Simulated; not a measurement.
# Ba3Si2Br2O5, PBE: a self-consistent calculation at fixed positions

Program: an electronic-structure code (development build), plane waves with its own PAW datasets. The cell is a known structure type with other elements put in, then strained and with its atoms displaced. It was generated, and needn't be a real material.

## Input

Lengths are in Å, energies in eV and positions fractional. Keys for the starting density, mixing and convergence are left out.

```yaml
crystal:
  lattice:
    - [-0.025693, 4.256417, 0.108199]
    - [4.290411, -0.025693, -0.026368]
    - [2.212478, 1.7866, -13.056967]
  atoms:
    - { symbol: Ba, position: [0.485958, 0.494647, 0.994857] }
    - { symbol: Ba, position: [0.350137, 0.307154, 0.30787] }
    - { symbol: Ba, position: [0.644723, 0.65137, 0.682095] }
    - { symbol: Si, position: [0.081268, 0.091528, 0.850286] }
    - { symbol: Si, position: [0.900711, 0.905821, 0.170741] }
    - { symbol: Br, position: [0.199711, 0.200207, 0.59256] }
    - { symbol: Br, position: [0.798112, 0.786027, 0.412954] }
    - { symbol: O, position: [0.565772, 0.109012, 0.816678] }
    - { symbol: O, position: [0.089549, 0.623926, 0.819525] }
    - { symbol: O, position: [0.432455, 0.911669, 0.186141] }
    - { symbol: O, position: [0.920761, 0.367536, 0.181765] }
    - { symbol: O, position: [0.004633, 0.012223, 0.9957] }
kpoints:
  mp_grid: { grid: [4, 4, 2], shift: [0.5, 0.0, 0.0] }
magnetization:
  spin_polarized: false
scf:
  occupations: { method: fermi_dirac }
  lower_state_search: "off"
hamiltonian:
  pseudopotentials: { kind: paw }
  xc: pbe
basis:
  ecutwfc: 420
```

## Result

- Free energy: -27535.5448 eV per cell, -2294.6287 eV per atom (its zero depends on the PAW datasets)
- Energy extrapolated to zero smearing: -27535.5201 eV per cell
- Valence electrons: 82
- k-points at the start of the run: 16
- Spin: not polarised

Electrons near each atom are the smooth valence density's integral over a sphere (radii in Å: Ba 1.40, Si 1.40, Br 1.40, O 0.95). The spheres may overlap, only waves up to 11 Å⁻¹ are summed, and the values aren't ionic charges.

| Atom | Electrons |
|---|---|
| Ba 1 | 7.31 |
| Ba 2 | 7.42 |
| Ba 3 | 7.39 |
| Si 4 | 3.29 |
| Si 5 | 3.14 |
| Br 6 | 6.15 |
| Br 7 | 6.13 |
| O 8 | 5.54 |
| O 9 | 5.54 |
| O 10 | 5.60 |
| O 11 | 5.57 |
| O 12 | 5.59 |

Long-wave Fourier components of the smooth valence density, as its integral over the cell times exp(-iG·r), in electrons:

| h k l | d, Å | Re | Im |
|---|---|---|---|
| 0 0 1 | 13.085 | 10.4 | 0.11 |
| 0 0 2 | 6.542 | -10.2 | 0.48 |
| 0 0 3 | 4.362 | -1.56 | 3.10 |
| 0 1 1 | 4.241 | -2.09 | -2.78 |
| 1 0 0 | 4.231 | -1.50 | -0.94 |
| 0 1 0 | 4.226 | 1.39 | -1.90 |
| 1 0 1 | 4.164 | 0.82 | -1.26 |
| 1 0 -1 | 3.900 | 2.57 | -0.84 |
| 0 1 2 | 3.868 | 1.37 | 1.18 |
| 0 1 -1 | 3.832 | 5.39 | 0.33 |
| 1 0 2 | 3.749 | 5.89 | 0.30 |
| 1 0 -2 | 3.385 | 4.22 | -0.11 |
| 0 1 3 | 3.337 | 4.11 | 0.53 |
| 0 1 -2 | 3.299 | 3.24 | 0.34 |

This state isn't known to be the ground state.
